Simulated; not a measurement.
# In4Zn2S8, PBE: a self-consistent calculation at fixed positions

Program: an electronic-structure code (development build), plane waves with its own PAW datasets. The cell matches entry 1527302 of the Crystallography Open Database, at 1.008 times its volume per atom.

## Input

Lengths are in Å, energies in eV and positions fractional. Keys for the starting density, mixing and convergence are left out.

```yaml
crystal:
  lattice:
    - [3.860387, 0.0, 0.0]
    - [-1.930194, 3.343195, 0.0]
    - [0.0, 0.0, 24.746585]
  atoms:
    - { symbol: In, position: [0.3333, 0.6667, 0.094] }
    - { symbol: In, position: [0.6666, 0.3333, 0.594] }
    - { symbol: Zn, position: [0.0, 0.0, 0.406] }
    - { symbol: Zn, position: [0.0, 0.0, 0.906] }
    - { symbol: In, position: [0.6667, 0.3333, 0.25] }
    - { symbol: In, position: [0.3334, 0.6667, 0.75] }
    - { symbol: S, position: [0.6667, 0.3333, 0.438] }
    - { symbol: S, position: [0.3334, 0.6667, 0.938] }
    - { symbol: S, position: [0.0, 0.0, 0.0625] }
    - { symbol: S, position: [0.0, 0.0, 0.5625] }
    - { symbol: S, position: [0.3333, 0.6667, 0.194] }
    - { symbol: S, position: [0.6666, 0.3333, 0.694] }
    - { symbol: S, position: [0.0, 0.0, 0.306] }
    - { symbol: S, position: [0.0, 0.0, 0.806] }
kpoints:
  mp_grid: { grid: [5, 5, 1], shift: [0.0, 0.0, 0.5] }
magnetization:
  spin_polarized: false
scf:
  occupations: { method: fermi_dirac }
  lower_state_search: "off"
hamiltonian:
  pseudopotentials: { kind: paw }
  xc: pbe
basis:
  ecutwfc: 420
```

## Result

- Free energy: -36253.0205 eV per cell, -2589.5015 eV per atom (its zero depends on the PAW datasets)
- Energy extrapolated to zero smearing: -36253.0027 eV per cell
- Valence electrons: 124
- k-points at the start of the run: 9
- Spin: not polarised

Electrons near each atom are the smooth valence density's integral over a sphere (radii in Å: In 1.40, Zn 1.40, S 1.32). The spheres may overlap, only waves up to 11 Å⁻¹ are summed, and the values aren't ionic charges.

| Atom | Electrons |
|---|---|
| In 1 | 11.72 |
| In 2 | 11.72 |
| Zn 3 | 11.31 |
| Zn 4 | 11.31 |
| In 5 | 11.42 |
| In 6 | 11.42 |
| S 7 | 5.32 |
| S 8 | 5.32 |
| S 9 | 5.51 |
| S 10 | 5.51 |
| S 11 | 5.40 |
| S 12 | 5.40 |
| S 13 | 5.32 |
| S 14 | 5.32 |

Long-wave Fourier components of the smooth valence density, as its integral over the cell times exp(-iG·r), in electrons:

| h k l | d, Å | Re | Im |
|---|---|---|---|
| 0 0 2 | 12.373 | -7.75 | -1.27 |
| 0 0 4 | 6.187 | -5.50 | 0.02 |
| 0 0 6 | 4.124 | -56.5 | 0.15 |
| 0 1 0 | 3.343 | 7.66 | 0.00 |
| 1 0 0 | 3.343 | 7.65 | 0.00 |
| 1 -1 0 | 3.343 | 7.65 | 0.00 |
| 0 1 1 | 3.313 | -3.25 | 18.6 |
| 0 1 -1 | 3.313 | 3.25 | 18.6 |
| 1 0 1 | 3.313 | 3.25 | -18.6 |
| 1 0 -1 | 3.313 | -3.25 | -18.6 |
| 1 -1 1 | 3.313 | -3.25 | 18.6 |
| 1 -1 -1 | 3.313 | 3.25 | 18.6 |
| 0 1 2 | 3.228 | 11.4 | 22.8 |
| 0 1 -2 | 3.228 | 11.4 | -22.8 |

This state isn't known to be the ground state.
